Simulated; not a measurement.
# Fe2Br6, PBE: a self-consistent calculation at fixed positions

Program: an electronic-structure code (development build), plane waves with its own PAW datasets. The cell is a known structure type with other elements put in, then strained and with its atoms displaced. It was generated, and needn't be a real material.

## Input

Lengths are in Å, energies in eV and positions fractional. Keys for the starting density, mixing and convergence are left out.

```yaml
crystal:
  lattice:
    - [6.497482, -0.054248, -0.024637]
    - [-3.295721, 5.961217, 0.092264]
    - [-0.02225, 0.08337, 5.966763]
  atoms:
    - { symbol: Fe, position: [0.024398, 0.009079, 0.984467] }
    - { symbol: Fe, position: [0.015159, 0.014936, 0.484516] }
    - { symbol: Br, position: [0.321521, 0.323782, 0.236177] }
    - { symbol: Br, position: [0.966398, 0.293356, 0.739091] }
    - { symbol: Br, position: [0.669047, 0.973501, 0.261703] }
    - { symbol: Br, position: [0.686868, 0.687768, 0.739347] }
    - { symbol: Br, position: [0.028487, 0.717705, 0.262843] }
    - { symbol: Br, position: [0.302666, 0.997196, 0.750525] }
kpoints:
  mp_grid: { grid: [3, 3, 3], shift: [0.0, 0.5, 0.5] }
magnetization:
  spin_polarized: false
scf:
  occupations: { method: gaussian, width: 0.0516 }
  lower_state_search: "off"
hamiltonian:
  pseudopotentials: { kind: paw }
  xc: pbe
basis:
  ecutwfc: 420
```

## Result

- Free energy: -25661.4864 eV per cell, -3207.6858 eV per atom (its zero depends on the PAW datasets)
- Energy extrapolated to zero smearing: -25661.4748 eV per cell
- Valence electrons: 74
- k-points at the start of the run: 14
- Spin: not polarised

Electrons near each atom are the smooth valence density's integral over a sphere (radii in Å: Fe 1.40, Br 1.40). The spheres may overlap, only waves up to 11 Å⁻¹ are summed, and the values aren't ionic charges.

| Atom | Electrons |
|---|---|
| Fe 1 | 15.39 |
| Fe 2 | 15.43 |
| Br 3 | 5.98 |
| Br 4 | 5.98 |
| Br 5 | 5.98 |
| Br 6 | 5.96 |
| Br 7 | 6.00 |
| Br 8 | 6.07 |

Long-wave Fourier components of the smooth valence density, as its integral over the cell times exp(-iG·r), in electrons:

| h k l | d, Å | Re | Im |
|---|---|---|---|
| 0 0 1 | 5.965 | -1.11 | 0.02 |
| 0 1 0 | 5.932 | 32.5 | -0.90 |
| 1 -1 0 | 5.737 | 31.2 | -1.46 |
| 1 0 0 | 5.660 | 30.0 | -3.56 |
| 0 1 1 | 4.265 | 0.95 | -0.24 |
| 1 -1 -1 | 4.176 | -0.06 | -1.10 |
| 0 1 -1 | 4.150 | -1.29 | -0.26 |
| 1 0 1 | 4.120 | -2.22 | -0.75 |
| 1 -1 1 | 4.095 | 0.82 | -1.87 |
| 1 0 -1 | 4.092 | 0.96 | -2.54 |
| 1 -2 0 | 3.402 | 14.1 | 0.17 |
| 1 1 0 | 3.354 | 15.7 | -5.03 |
| 2 -1 0 | 3.248 | 12.3 | -4.72 |
| 1 -2 -1 | 2.991 | -13.5 | -1.34 |

This state isn't known to be the ground state.
